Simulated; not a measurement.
# NiY, ωPBEh: a self-consistent calculation at fixed positions

Program: an electronic-structure code (development build), plane waves with its own PAW datasets. The cell is a known structure type with other elements put in, then strained and with its atoms displaced. It was generated, and needn't be a real material.

## Input

Lengths are in Å, energies in eV and positions fractional. Keys for the starting density, mixing and convergence are left out.

```yaml
crystal:
  lattice:
    - [3.234322, -0.013783, -0.030791]
    - [-0.013783, 3.281139, -0.050285]
    - [-0.030791, -0.050285, 3.314866]
  atoms:
    - { symbol: Ni, position: [0.050734, 0.060019, 0.99912], spin: 2.0 }
    - { symbol: "Y", position: [0.530693, 0.509057, 0.530905] }
kpoints:
  mp_grid: { grid: [6, 6, 5], shift: [0, 0, 0] }
magnetization:
  spin_polarized: true
scf:
  occupations: { method: cold, width: 0.0272 }
hamiltonian:
  pseudopotentials: { kind: paw }
  xc: wpbeh
basis:
  ecutwfc: 420
```

## Result

- Free energy: -9688.6998 eV per cell, -4844.3499 eV per atom (its zero depends on the PAW datasets)
- Energy extrapolated to zero smearing: -9688.6998 eV per cell
- Valence electrons: 29
- k-points at the start of the run: 92
- Spin: collinear
- Total spin moment of the cell: about -0.1 μB

Electrons near each atom are the smooth valence density's integral over a sphere (radii in Å: Ni 1.38, Y 1.40). The spheres may overlap, only waves up to 11 Å⁻¹ are summed, and the values aren't ionic charges. The spin moments are the program's own, from other spheres that don't overlap.

| Atom | Electrons | Spin moment, μB |
|---|---|---|
| Ni 1 | 17.73 | -0.04 |
| Y 2 | 9.05 | -0.01 |

Long-wave Fourier components of the smooth valence density, as its integral over the cell times exp(-iG·r), in electrons:

| h k l | d, Å | Re | Im |
|---|---|---|---|
| 0 0 1 | 3.313 | 8.66 | 1.22 |
| 0 1 0 | 3.280 | 7.51 | -4.96 |
| 1 0 0 | 3.234 | 7.90 | -3.37 |
| 0 1 -1 | 2.368 | 14.8 | -3.95 |
| 1 0 -1 | 2.337 | 14.9 | -3.77 |
| 1 -1 0 | 2.313 | 15.3 | 0.19 |
| 0 1 1 | 2.296 | 14.4 | -5.15 |
| 1 1 0 | 2.293 | 12.4 | -8.38 |
| 1 0 1 | 2.292 | 14.5 | -4.96 |
| 1 1 -1 | 1.917 | 5.04 | -6.34 |
| 1 -1 1 | 1.904 | 7.52 | 1.48 |
| 1 -1 -1 | 1.889 | 7.37 | 0.38 |
| 1 1 1 | 1.855 | 5.32 | -5.17 |
| 0 0 2 | 1.657 | 10.4 | -0.55 |

This state isn't known to be the ground state.
